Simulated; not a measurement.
# Pt2Pd2, LDA: a self-consistent calculation at fixed positions

Program: an electronic-structure code (development build), plane waves with its own PAW datasets. The cell is a known structure type with other elements put in, at an estimated volume. It was generated, and needn't be a real material.

## Input

Lengths are in Å, energies in eV and positions fractional. Keys for the starting density, mixing and convergence are left out.

```yaml
crystal:
  lattice:
    - [3.30577786, 0.0, 0.0]
    - [0.0, 3.30577786, 0.0]
    - [0.0, 0.0, 5.8068595]
  atoms:
    - { symbol: Pt, position: [0.5, 0.0, 0.0] }
    - { symbol: Pt, position: [0.0, 0.5, 0.5] }
    - { symbol: Pd, position: [0.0, 0.0, 0.25] }
    - { symbol: Pd, position: [0.0, 0.0, 0.75] }
kpoints:
  mp_grid: { grid: [5, 5, 3], shift: [0.0, 0.0, 0.5] }
magnetization:
  spin_polarized: false
scf:
  occupations: { method: fermi_dirac }
  lower_state_search: "off"
hamiltonian:
  pseudopotentials: { kind: paw }
  xc: lda
basis:
  ecutwfc: 420
```

## Result

- Free energy: -38169.5632 eV per cell, -9542.3908 eV per atom (its zero depends on the PAW datasets)
- Energy extrapolated to zero smearing: -38169.5197 eV per cell
- Valence electrons: 72
- k-points at the start of the run: 12
- Spin: not polarised

Electrons near each atom are the smooth valence density's integral over a sphere (radii in Å: Pt 1.40, Pd 1.40). The spheres may overlap, only waves up to 11 Å⁻¹ are summed, and the values aren't ionic charges.

| Atom | Electrons |
|---|---|
| Pt 1 | 18.02 |
| Pt 2 | 18.02 |
| Pd 3 | 18.66 |
| Pd 4 | 18.66 |

Long-wave Fourier components of the smooth valence density, as its integral over the cell times exp(-iG·r), in electrons:

| h k l | d, Å | Re | Im |
|---|---|---|---|
| 0 1 0 | 3.306 | 24.7 | 0.00 |
| 1 0 0 | 3.306 | 24.7 | 0.00 |
| 0 0 2 | 2.903 | -1.50 | 0.00 |
| 0 1 1 | 2.873 | 20.8 | 0.00 |
| 0 1 -1 | 2.873 | 20.8 | 0.00 |
| 1 0 1 | 2.873 | -20.8 | 0.00 |
| 1 0 -1 | 2.873 | -20.8 | 0.00 |
| 1 1 0 | 2.337 | 2.01 | 0.00 |
| 1 -1 0 | 2.337 | 2.01 | 0.00 |
| 0 1 2 | 2.182 | -16.8 | 0.00 |
| 0 1 -2 | 2.182 | -16.8 | 0.00 |
| 1 0 2 | 2.182 | -16.8 | 0.00 |
| 1 0 -2 | 2.182 | -16.8 | 0.00 |
| 1 1 2 | 1.821 | -23.4 | 0.00 |

This state isn't known to be the ground state.
